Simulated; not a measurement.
# SmTi, PBE: a self-consistent calculation at fixed positions

Program: an electronic-structure code (development build), plane waves with its own PAW datasets. The cell is a known structure type with other elements put in, then strained and with its atoms displaced. It was generated, and needn't be a real material.

## Input

Lengths are in Å, energies in eV and positions fractional. Keys for the starting density, mixing and convergence are left out.

```yaml
crystal:
  lattice:
    - [3.593959, 0.005241, -0.002917]
    - [0.005241, 3.639922, -0.011753]
    - [-0.002917, -0.011753, 3.657133]
  atoms:
    - { symbol: Sm, position: [0.032084, 0.97748, 0.948042], spin: 5, spin_axis: [0.44679, -0.00222, 0.89464] }
    - { symbol: Ti, position: [0.501644, 0.493359, 0.466813], spin: 1, spin_axis: [0.44764, 0.00352, -0.89421] }
kpoints:
  mp_grid: { grid: [5, 5, 5], shift: [0.5, 0.0, 0.5] }
magnetization:
  noncollinear: true
  spin_orbit: false
scf:
  occupations: { method: fermi_dirac }
hamiltonian:
  pseudopotentials: { kind: paw }
  xc: pbe
basis:
  ecutwfc: 420
```

## Result

- Free energy: -10743.3482 eV per cell, -5371.6741 eV per atom (its zero depends on the PAW datasets)
- Energy extrapolated to zero smearing: -10743.2250 eV per cell
- Valence electrons: 28
- k-points at the start of the run: 63
- Spin: spinor wavefunctions
- Total spin moment of the cell: about (3.2, 0.0, 5.9) μB

Electrons near each atom are the smooth valence density's integral over a sphere (radii in Å: Sm 1.40, Ti 1.40). The spheres may overlap, only waves up to 11 Å⁻¹ are summed, and the values aren't ionic charges. The spin moments are the program's own, under a smooth weight round each atom that overlaps its neighbours', so an atom can show some of a neighbour's spin and they needn't add up to the total.

| Atom | Electrons | Spin moment (x, y, z), μB |
|---|---|---|
| Sm 1 | 13.90 | 2.50, -0.01, 4.65 |
| Ti 2 | 10.73 | 0.27, 0.00, 0.51 |

Long-wave Fourier components of the smooth valence density, as its integral over the cell times exp(-iG·r), in electrons:

| h k l | d, Å | Re | Im |
|---|---|---|---|
| 0 0 1 | 3.657 | 1.59 | 1.58 |
| 0 1 0 | 3.640 | 1.85 | 1.11 |
| 1 0 0 | 3.594 | 1.71 | -1.96 |
| 0 1 -1 | 2.588 | 13.6 | -2.42 |
| 0 1 1 | 2.572 | 12.7 | 4.89 |
| 1 0 -1 | 2.565 | 12.5 | -5.08 |
| 1 0 1 | 2.561 | 13.5 | 2.15 |
| 1 1 0 | 2.561 | 13.6 | -0.24 |
| 1 -1 0 | 2.554 | 13.1 | -2.78 |
| 1 1 -1 | 2.103 | 0.16 | -1.22 |
| 1 -1 1 | 2.097 | 0.55 | -0.89 |
| 1 1 1 | 2.092 | 0.43 | 0.26 |
| 1 -1 -1 | 2.090 | -0.55 | -2.14 |
| 0 0 2 | 1.829 | 7.45 | 4.41 |

This state isn't known to be the ground state. An open f shell has many self-consistent states, and a run often ends in a higher one.
